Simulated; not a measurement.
# Cu2Lu2Si2, RPBE: a self-consistent calculation at fixed positions

Program: an electronic-structure code (development build), plane waves with its own PAW datasets. The cell is a known structure type with other elements put in, then strained and with its atoms displaced. It was generated, and needn't be a real material.

## Input

Lengths are in Å, energies in eV and positions fractional. Keys for the starting density, mixing and convergence are left out.

```yaml
crystal:
  lattice:
    - [3.961857, 0.051593, 0.007667]
    - [-1.936248, 3.50108, 0.022214]
    - [0.01377, 0.054017, 7.302989]
  atoms:
    - { symbol: Cu, position: [0.32033, 0.647935, 0.239659], spin: 1, spin_axis: [0.50689, 0.78906, 0.34706] }
    - { symbol: Cu, position: [0.688349, 0.330204, 0.742544], spin: 1, spin_axis: [-0.5409, -0.62274, 0.56535] }
    - { symbol: Lu, position: [0.032708, 0.052918, 0.993028] }
    - { symbol: Lu, position: [0.022988, 0.031356, 0.497399] }
    - { symbol: Si, position: [0.375913, 0.693681, 0.754469] }
    - { symbol: Si, position: [0.689932, 0.359639, 0.235924] }
kpoints:
  mp_grid: { grid: [5, 5, 3], shift: [0.0, 0.5, 0.5] }
magnetization:
  noncollinear: true
  spin_orbit: false
scf:
  occupations: { method: fermi_dirac }
hamiltonian:
  pseudopotentials: { kind: paw }
  xc: rpbe
basis:
  ecutwfc: 420
```

## Result

- Free energy: -44031.2047 eV per cell, -7338.5341 eV per atom (its zero depends on the PAW datasets)
- Energy extrapolated to zero smearing: -44031.1674 eV per cell
- Valence electrons: 96
- k-points at the start of the run: 38
- Spin: spinor wavefunctions, with every site's spin moment under 0.01 μB

Electrons near each atom are the smooth valence density's integral over a sphere (radii in Å: Cu 1.40, Lu 1.40, Si 1.40). The spheres may overlap, only waves up to 11 Å⁻¹ are summed, and the values aren't ionic charges.

| Atom | Electrons |
|---|---|
| Cu 1 | 19.01 |
| Cu 2 | 19.00 |
| Lu 3 | 22.97 |
| Lu 4 | 22.89 |
| Si 5 | 3.69 |
| Si 6 | 3.74 |

Long-wave Fourier components of the smooth valence density, as the integral over the cell of the density times exp(-iG·r), in electrons:

| h k l | d, Å | Re | Im |
|---|---|---|---|
| 0 0 1 | 7.302 | 0.71 | 0.66 |
| 0 0 2 | 3.651 | 3.22 | -1.44 |
| 0 1 0 | 3.526 | 17.6 | -10.7 |
| 1 0 0 | 3.492 | 22.4 | -5.77 |
| 1 -1 0 | 3.416 | 18.4 | 5.01 |
| 0 1 1 | 3.193 | 22.0 | 1.59 |
| 1 0 1 | 3.163 | -25.4 | -1.77 |
| 0 1 -1 | 3.157 | -23.9 | -3.54 |
| 1 0 -1 | 3.138 | 24.6 | -3.25 |
| 1 -1 -1 | 3.099 | -22.4 | 4.43 |
| 1 -1 1 | 3.090 | 22.0 | 0.81 |
| 0 1 2 | 2.555 | 45.4 | -3.63 |
| 1 0 2 | 2.537 | 41.5 | -2.76 |
| 0 1 -2 | 2.518 | 43.5 | -10.4 |

This state isn't known to be the ground state.
